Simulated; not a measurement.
# GeCs2F6, PBEsol: a self-consistent calculation at fixed positions

Program: an electronic-structure code (development build), plane waves with its own PAW datasets. The cell is strained, with displaced atoms. It was generated, and needn't be a real material.

## Input

Lengths are in Å, energies in eV and positions fractional. Keys for the starting density, mixing and convergence are left out.

```yaml
crystal:
  lattice:
    - [-0.075249, 4.448399, 4.447476]
    - [4.485383, -0.201616, 4.573844]
    - [4.491768, 4.581152, -0.208002]
  atoms:
    - { symbol: Ge, position: [0.007556, 0.989581, 0.033223] }
    - { symbol: Cs, position: [0.238801, 0.239181, 0.238559] }
    - { symbol: Cs, position: [0.748129, 0.751244, 0.754555] }
    - { symbol: F, position: [0.783837, 0.221616, 0.208025] }
    - { symbol: F, position: [0.188617, 0.788439, 0.239642] }
    - { symbol: F, position: [0.164045, 0.806236, 0.812638] }
    - { symbol: F, position: [0.802891, 0.214088, 0.79407] }
    - { symbol: F, position: [0.180055, 0.194541, 0.812088] }
    - { symbol: F, position: [0.78887, 0.780346, 0.220124] }
kpoints:
  mp_grid: { grid: [4, 4, 4], shift: [0.0, 0.5, 0.0] }
magnetization:
  spin_polarized: false
scf:
  occupations: { method: fermi_dirac, width: 0.1497 }
  lower_state_search: "off"
hamiltonian:
  pseudopotentials: { kind: paw }
  xc: pbesol
basis:
  ecutwfc: 420
```

## Result

- Free energy: -20235.1534 eV per cell, -2248.3504 eV per atom (its zero depends on the PAW datasets)
- Energy extrapolated to zero smearing: -20235.1534 eV per cell
- Valence electrons: 74
- k-points at the start of the run: 32
- Spin: not polarised

Electrons near each atom are the smooth valence density's integral over a sphere (radii in Å: Ge 1.40, Cs 1.40, F 0.96). The spheres may overlap, only waves up to 11 Å⁻¹ are summed, and the values aren't ionic charges.

| Atom | Electrons |
|---|---|
| Ge 1 | 14.44 |
| Cs 2 | 6.68 |
| Cs 3 | 6.67 |
| F 4 | 6.68 |
| F 5 | 6.70 |
| F 6 | 6.70 |
| F 7 | 6.66 |
| F 8 | 6.73 |
| F 9 | 6.66 |

Long-wave Fourier components of the smooth valence density, as its integral over the cell times exp(-iG·r), in electrons:

| h k l | d, Å | Re | Im |
|---|---|---|---|
| 0 0 1 | 5.423 | 22.4 | -3.23 |
| 0 1 0 | 5.413 | 22.2 | 0.67 |
| 1 0 0 | 5.223 | 25.8 | 0.95 |
| 1 1 1 | 5.108 | 20.8 | -2.14 |
| 1 0 1 | 4.606 | 14.6 | -1.41 |
| 1 1 0 | 4.605 | 15.6 | -1.20 |
| 0 1 1 | 4.525 | 15.5 | -2.27 |
| 0 1 -1 | 3.382 | 8.27 | -0.34 |
| 1 0 -1 | 3.258 | 10.3 | -0.60 |
| 1 -1 0 | 3.254 | 9.78 | -3.40 |
| 1 1 2 | 3.202 | 7.32 | -0.82 |
| 1 2 1 | 3.198 | 8.25 | -2.14 |
| 2 1 1 | 3.144 | 9.12 | -0.42 |
| 1 1 -1 | 2.840 | 5.92 | 0.41 |

This state isn't known to be the ground state.
